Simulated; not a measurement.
# Ba2BiYBr6, PBE: a self-consistent calculation at fixed positions

Program: an electronic-structure code (development build), plane waves with its own PAW datasets. The cell is a known structure type with other elements put in, at an estimated volume. It was generated, and needn't be a real material.

## Input

Lengths are in Å, energies in eV and positions fractional. Keys for the starting density, mixing and convergence are left out.

```yaml
crystal:
  lattice:
    - [0.0, 5.182454, 5.182454]
    - [5.182454, 0.0, 5.182454]
    - [5.182454, 5.182454, 0.0]
  atoms:
    - { symbol: Ba, position: [0.25, 0.25, 0.25] }
    - { symbol: Ba, position: [0.75, 0.75, 0.75] }
    - { symbol: Bi, position: [0.0, 0.0, 0.0] }
    - { symbol: "Y", position: [0.5, 0.5, 0.5] }
    - { symbol: Br, position: [0.754, 0.246, 0.246] }
    - { symbol: Br, position: [0.246, 0.754, 0.246] }
    - { symbol: Br, position: [0.246, 0.754, 0.754] }
    - { symbol: Br, position: [0.754, 0.246, 0.754] }
    - { symbol: Br, position: [0.246, 0.246, 0.754] }
    - { symbol: Br, position: [0.754, 0.754, 0.246] }
kpoints:
  mp_grid: { grid: [3, 3, 3], shift: [0.0, 0.0, 0.0] }
magnetization:
  spin_polarized: false
scf:
  occupations: { method: cold, width: 0.0676 }
  lower_state_search: "off"
hamiltonian:
  pseudopotentials: { kind: paw }
  xc: pbe
basis:
  ecutwfc: 420
```

## Result

- Free energy: -44848.2507 eV per cell, -4484.8251 eV per atom (its zero depends on the PAW datasets)
- Energy extrapolated to zero smearing: -44848.2468 eV per cell
- Valence electrons: 88
- k-points at the start of the run: 4
- Spin: not polarised

Electrons near each atom are the smooth valence density's integral over a sphere (radii in Å: Ba 1.40, Bi 1.40, Y 1.40, Br 1.40). The spheres may overlap, only waves up to 11 Å⁻¹ are summed, and the values aren't ionic charges.

| Atom | Electrons |
|---|---|
| Ba 1 | 7.35 |
| Ba 2 | 7.35 |
| Bi 3 | 13.21 |
| Y 4 | 9.36 |
| Br 5 | 6.29 |
| Br 6 | 6.29 |
| Br 7 | 6.29 |
| Br 8 | 6.29 |
| Br 9 | 6.29 |
| Br 10 | 6.29 |

Long-wave Fourier components of the smooth valence density, as its integral over the cell times exp(-iG·r), in electrons:

| h k l | d, Å | Re | Im |
|---|---|---|---|
| 0 1 0 | 5.984 | 4.33 | 0.00 |
| 1 0 0 | 5.984 | 4.33 | 0.00 |
| 1 1 1 | 5.984 | 4.33 | 0.00 |
| 0 0 1 | 5.984 | 4.33 | 0.00 |
| 0 1 1 | 5.183 | 17.3 | 0.00 |
| 1 0 1 | 5.183 | 17.3 | 0.00 |
| 1 1 0 | 5.183 | 17.3 | 0.00 |
| 1 -1 0 | 3.664 | 17.5 | 0.00 |
| 1 2 1 | 3.664 | 17.5 | 0.00 |
| 2 1 1 | 3.664 | 17.5 | 0.00 |
| 0 1 -1 | 3.664 | 17.5 | 0.00 |
| 1 0 -1 | 3.664 | 17.5 | 0.00 |
| 1 1 2 | 3.664 | 17.5 | 0.00 |
| 0 2 1 | 3.125 | 2.49 | 0.00 |

This state isn't known to be the ground state.
